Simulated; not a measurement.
# MnFe2Si, r2SCAN: a self-consistent calculation at fixed positions

Program: an electronic-structure code (development build), plane waves with its own PAW datasets. The cell is strained, with displaced atoms. It was generated, and needn't be a real material.

## Input

Lengths are in Å, energies in eV and positions fractional. Keys for the starting density, mixing and convergence are left out.

```yaml
crystal:
  lattice:
    - [0.014576, 2.873712, 2.918256]
    - [2.818193, 0.063774, 2.869059]
    - [2.843411, 2.849732, 0.038556]
  atoms:
    - { symbol: Mn, position: [0.989538, 0.974814, 0.02143] }
    - { symbol: Fe, position: [0.192903, 0.309923, 0.262391] }
    - { symbol: Fe, position: [0.783966, 0.823235, 0.685418] }
    - { symbol: Si, position: [0.509685, 0.48306, 0.450995] }
kpoints:
  mp_grid: { grid: [5, 6, 6], shift: [0.0, 0.5, 0.0] }
magnetization:
  spin_polarized: false
scf:
  occupations: { method: fermi_dirac }
  lower_state_search: "off"
hamiltonian:
  pseudopotentials: { kind: paw }
  xc: r2scan
basis:
  ecutwfc: 500
```

## Result

- Free energy: -13512.8463 eV per cell, -3378.2116 eV per atom (its zero depends on the PAW datasets)
- Energy extrapolated to zero smearing: -13512.7283 eV per cell
- Valence electrons: 51
- k-points at the start of the run: 90
- Spin: not polarised

Electrons near each atom are the smooth valence density's integral over a sphere (radii in Å: Mn 1.40, Fe 1.40, Si 1.40). The spheres may overlap, only waves up to 11 Å⁻¹ are summed, and the values aren't ionic charges.

| Atom | Electrons |
|---|---|
| Mn 1 | 15.14 |
| Fe 2 | 16.34 |
| Fe 3 | 16.40 |
| Si 4 | 4.00 |

Long-wave Fourier components of the smooth valence density, as the integral over the cell of the density times exp(-iG·r), in electrons:

| h k l | d, Å | Re | Im |
|---|---|---|---|
| 1 1 1 | 3.327 | 7.63 | 0.85 |
| 1 0 0 | 3.304 | 16.5 | 1.33 |
| 0 0 1 | 3.268 | 3.83 | -2.84 |
| 0 1 0 | 3.229 | 10.4 | 1.14 |
| 1 1 0 | 2.873 | -9.11 | 9.58 |
| 1 0 1 | 2.829 | -10.7 | -5.73 |
| 0 1 1 | 2.823 | -10.2 | 6.17 |
| 2 1 1 | 2.047 | 23.4 | -0.56 |
| 1 0 -1 | 2.018 | 21.8 | 0.15 |
| 1 1 2 | 2.013 | 24.1 | -0.61 |
| 1 2 1 | 2.010 | 20.9 | -7.58 |
| 0 1 -1 | 1.985 | 20.3 | -6.62 |
| 1 -1 0 | 1.984 | 21.5 | 6.90 |
| 2 2 1 | 1.743 | 11.2 | -0.90 |

This state isn't known to be the ground state. Spin polarisation was switched off, and a magnetic state may lie much lower.
